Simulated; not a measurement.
# Mo12Ge4, a composed functional: a self-consistent calculation at fixed positions

Program: an electronic-structure code (development build), plane waves with its own PAW datasets. The cell is a slab in vacuum. It was generated, and needn't be a real material.

## Input

Lengths are in Å, energies in eV and positions fractional. Keys for the starting density, mixing and convergence are left out.

```yaml
crystal:
  lattice:
    - [4.886432, 0.0, 0.0]
    - [0.241811, 6.890904, 0.0]
    - [0.0, 0.0, 17.782903]
  atoms:
    - { symbol: Mo, position: [0.250074, 0.678708, 0.119664] }
    - { symbol: Mo, position: [0.256612, 0.171106, 0.311046] }
    - { symbol: Mo, position: [0.500704, 0.304897, 0.166975] }
    - { symbol: Mo, position: [0.5131, 0.799515, 0.35627] }
    - { symbol: Mo, position: [0.743059, 0.68317, 0.119608] }
    - { symbol: Mo, position: [0.758092, 0.17564, 0.308087] }
    - { symbol: Mo, position: [0.505474, 0.056016, 0.071029] }
    - { symbol: Mo, position: [0.507665, 0.550172, 0.263234] }
    - { symbol: Mo, position: [0.004508, 0.31031, 0.073528] }
    - { symbol: Mo, position: [0.013023, 0.802195, 0.264955] }
    - { symbol: Mo, position: [0.01733, 0.055551, 0.166543] }
    - { symbol: Mo, position: [0.006246, 0.546321, 0.356715] }
    - { symbol: Ge, position: [0.004702, 0.938197, 0.024877] }
    - { symbol: Ge, position: [0.009118, 0.422616, 0.215386] }
    - { symbol: Ge, position: [0.497848, 0.438682, 0.023669] }
    - { symbol: Ge, position: [0.510022, 0.932676, 0.215349] }
kpoints:
  mp_grid: { grid: [4, 3, 1], shift: [0.0, 0.5, 0.0] }
magnetization:
  spin_polarized: false
scf:
  occupations: { method: fermi_dirac, width: 0.023 }
  lower_state_search: "off"
hamiltonian:
  pseudopotentials: { kind: paw }
  xc:
    exchange: { pbe: { weight: 1.0, kappa: 1.043, mu: 0.2631 } }
    correlation: { pbe: { weight: 1.0, beta: 0.0656 } }
basis:
  ecutwfc: 420
```

## Result

- Free energy: -77140.2398 eV per cell, -4821.2650 eV per atom (its zero depends on the PAW datasets)
- Energy extrapolated to zero smearing: -77140.2228 eV per cell
- Valence electrons: 224
- k-points at the start of the run: 7
- Spin: not polarised

Electrons near each atom are the smooth valence density's integral over a sphere (radii in Å: Mo 1.40, Ge 1.40). The spheres may overlap, only waves up to 11 Å⁻¹ are summed, and the values aren't ionic charges.

| Atom | Electrons |
|---|---|
| Mo 1 | 13.01 |
| Mo 2 | 12.93 |
| Mo 3 | 13.13 |
| Mo 4 | 12.66 |
| Mo 5 | 12.98 |
| Mo 6 | 12.92 |
| Mo 7 | 12.76 |
| Mo 8 | 13.05 |
| Mo 9 | 12.79 |
| Mo 10 | 12.99 |
| Mo 11 | 13.11 |
| Mo 12 | 12.65 |
| Ge 13 | 13.07 |
| Ge 14 | 13.57 |
| Ge 15 | 13.05 |
| Ge 16 | 13.56 |

Long-wave Fourier components of the smooth valence density, as its integral over the cell times exp(-iG·r), in electrons:

| h k l | d, Å | Re | Im |
|---|---|---|---|
| 0 0 1 | 17.783 | 62.2 | -160 |
| 0 0 2 | 8.892 | -44.6 | -40.5 |
| 0 1 0 | 6.891 | 0.07 | -0.98 |
| 0 1 1 | 6.425 | 4.85 | -7.77 |
| 0 1 -1 | 6.425 | 2.86 | -9.03 |
| 0 0 3 | 5.928 | 22.5 | -9.43 |
| 0 1 2 | 5.447 | -5.54 | -4.92 |
| 0 1 -2 | 5.447 | 7.17 | 0.74 |
| 1 0 0 | 4.883 | -0.44 | -1.44 |
| 1 0 1 | 4.709 | -1.54 | -0.98 |
| 1 0 -1 | 4.709 | 0.28 | -1.15 |
| 0 1 3 | 4.494 | 4.51 | -0.26 |
| 0 1 -3 | 4.494 | -1.60 | -3.71 |
| 0 0 4 | 4.446 | -0.07 | -38.5 |

This state isn't known to be the ground state.
